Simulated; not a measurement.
# Pb2F2I2, BLYP with spin-orbit coupling: a self-consistent calculation at fixed positions

Program: an electronic-structure code (development build), plane waves with its own PAW datasets. The cell is a known structure type with other elements put in, then strained and with its atoms displaced. It was generated, and needn't be a real material.

## Input

Lengths are in Å, energies in eV and positions fractional. Keys for the starting density, mixing and convergence are left out.

```yaml
crystal:
  lattice:
    - [4.498231, 0.04997, 0.016992]
    - [0.04997, 4.388127, 0.053122]
    - [0.029903, 0.093488, 7.879278]
  atoms:
    - { symbol: Pb, position: [0.308784, 0.289215, 0.192426] }
    - { symbol: Pb, position: [0.745735, 0.766041, 0.803243] }
    - { symbol: F, position: [0.78159, 0.244698, 0.003594] }
    - { symbol: F, position: [0.30355, 0.755903, 0.005432] }
    - { symbol: I, position: [0.301829, 0.276122, 0.64854] }
    - { symbol: I, position: [0.728419, 0.7769, 0.384652] }
kpoints:
  mp_grid: { grid: [4, 4, 3], shift: [0.0, 0.5, 0.0] }
magnetization:
  noncollinear: true
  spin_orbit: true
scf:
  occupations: { method: cold, width: 0.0258 }
hamiltonian:
  pseudopotentials: { kind: paw_fr }
  xc: blyp
total_charge: -2
basis:
  ecutwfc: 420
```

## Result

- Free energy: -40619.9717 eV per cell, -6769.9953 eV per atom (its zero depends on the PAW datasets)
- Energy extrapolated to zero smearing: -40619.9717 eV per cell
- Valence electrons: 78
- k-points at the start of the run: 24
- Spin: spinor wavefunctions, with every site's spin moment under 0.01 μB

Electrons near each atom are the smooth valence density's integral over a sphere (radii in Å: Pb 1.40, F 0.96, I 1.40). The spheres may overlap, only waves up to 11 Å⁻¹ are summed, and the values aren't ionic charges.

| Atom | Electrons |
|---|---|
| Pb 1 | 12.06 |
| Pb 2 | 12.08 |
| F 3 | 6.68 |
| F 4 | 6.69 |
| I 5 | 15.31 |
| I 6 | 15.30 |

Long-wave Fourier components of the smooth valence density, as its integral over the cell times exp(-iG·r), in electrons:

| h k l | d, Å | Re | Im |
|---|---|---|---|
| 0 0 1 | 7.877 | 1.22 | 1.91 |
| 1 0 0 | 4.497 | -10.8 | 1.49 |
| 0 1 0 | 4.386 | -0.92 | 0.23 |
| 0 0 2 | 3.939 | -4.32 | -0.62 |
| 1 0 1 | 3.918 | 1.86 | -1.06 |
| 1 0 -1 | 3.894 | 1.17 | -2.88 |
| 0 1 1 | 3.872 | 0.14 | -1.99 |
| 0 1 -1 | 3.794 | -0.95 | -2.00 |
| 1 1 0 | 3.176 | -23.6 | 7.54 |
| 1 -1 0 | 3.106 | 25.0 | 4.43 |
| 1 0 2 | 2.974 | -26.1 | 7.04 |
| 1 1 1 | 2.969 | 18.6 | -6.40 |
| 0 1 2 | 2.966 | -26.7 | 8.55 |
| 1 0 -2 | 2.953 | 30.3 | 0.12 |

This state isn't known to be the ground state.
